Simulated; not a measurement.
# NiF6Ag, PBE: a self-consistent calculation at fixed positions

Program: an electronic-structure code (development build), plane waves with its own PAW datasets. The cell is a known structure type with other elements put in, then strained and with its atoms displaced. It was generated, and needn't be a real material.

## Input

Lengths are in Å, energies in eV and positions fractional. Keys for the starting density, mixing and convergence are left out.

```yaml
crystal:
  lattice:
    - [5.142779, 0.001129, 0.001125]
    - [-2.570412, 4.450026, -0.002397]
    - [-2.570023, 1.481007, 4.755133]
  atoms:
    - { symbol: Ni, position: [0.496569, 0.484445, 0.504502] }
    - { symbol: F, position: [0.246554, 0.099948, 0.756084] }
    - { symbol: F, position: [0.911263, 0.367446, 0.72455] }
    - { symbol: F, position: [0.607983, 0.771212, 0.735273] }
    - { symbol: F, position: [0.750933, 0.891272, 0.272127] }
    - { symbol: F, position: [0.117734, 0.635107, 0.257332] }
    - { symbol: F, position: [0.383593, 0.219725, 0.25513] }
    - { symbol: Ag, position: [0.989215, 0.958537, 0.031403] }
kpoints:
  mp_grid: { grid: [4, 4, 4], shift: [0.0, 0.0, 0.0] }
magnetization:
  spin_polarized: false
scf:
  occupations: { method: tetrahedron }
  lower_state_search: "off"
hamiltonian:
  pseudopotentials: { kind: paw }
  xc: pbe
basis:
  ecutwfc: 420
```

## Result

- Free energy: -18272.0437 eV per cell, -2284.0055 eV per atom (its zero depends on the PAW datasets)
- Valence electrons: 79
- k-points at the start of the run: 36
- Spin: not polarised

Electrons near each atom are the smooth valence density's integral over a sphere (radii in Å: Ni 1.38, F 0.96, Ag 1.40). The spheres may overlap, only waves up to 11 Å⁻¹ are summed, and the values aren't ionic charges.

| Atom | Electrons |
|---|---|
| Ni 1 | 17.15 |
| F 2 | 6.60 |
| F 3 | 6.59 |
| F 4 | 6.61 |
| F 5 | 6.63 |
| F 6 | 6.74 |
| F 7 | 6.62 |
| Ag 8 | 18.60 |

Long-wave Fourier components of the smooth valence density, as its integral over the cell times exp(-iG·r), in electrons:

| h k l | d, Å | Re | Im |
|---|---|---|---|
| 0 0 1 | 4.756 | -3.05 | -2.58 |
| 1 0 0 | 4.252 | 0.33 | -0.46 |
| 0 1 0 | 4.250 | 2.96 | 2.73 |
| 1 -1 -1 | 4.249 | 3.49 | -0.72 |
| 1 -1 0 | 3.778 | 30.2 | -2.98 |
| 1 0 -1 | 3.778 | 30.6 | 2.28 |
| 0 1 1 | 3.775 | 33.1 | 1.25 |
| 0 1 -1 | 2.785 | 19.7 | 6.48 |
| 1 0 1 | 2.784 | 21.5 | -2.57 |
| 1 -1 -2 | 2.783 | 21.7 | -0.24 |
| 2 -1 -1 | 2.571 | 11.7 | 0.80 |
| 1 1 0 | 2.571 | 8.48 | 4.49 |
| 1 -2 -1 | 2.570 | 6.94 | -3.24 |
| 1 -1 1 | 2.403 | -4.40 | -3.65 |

This state isn't known to be the ground state.
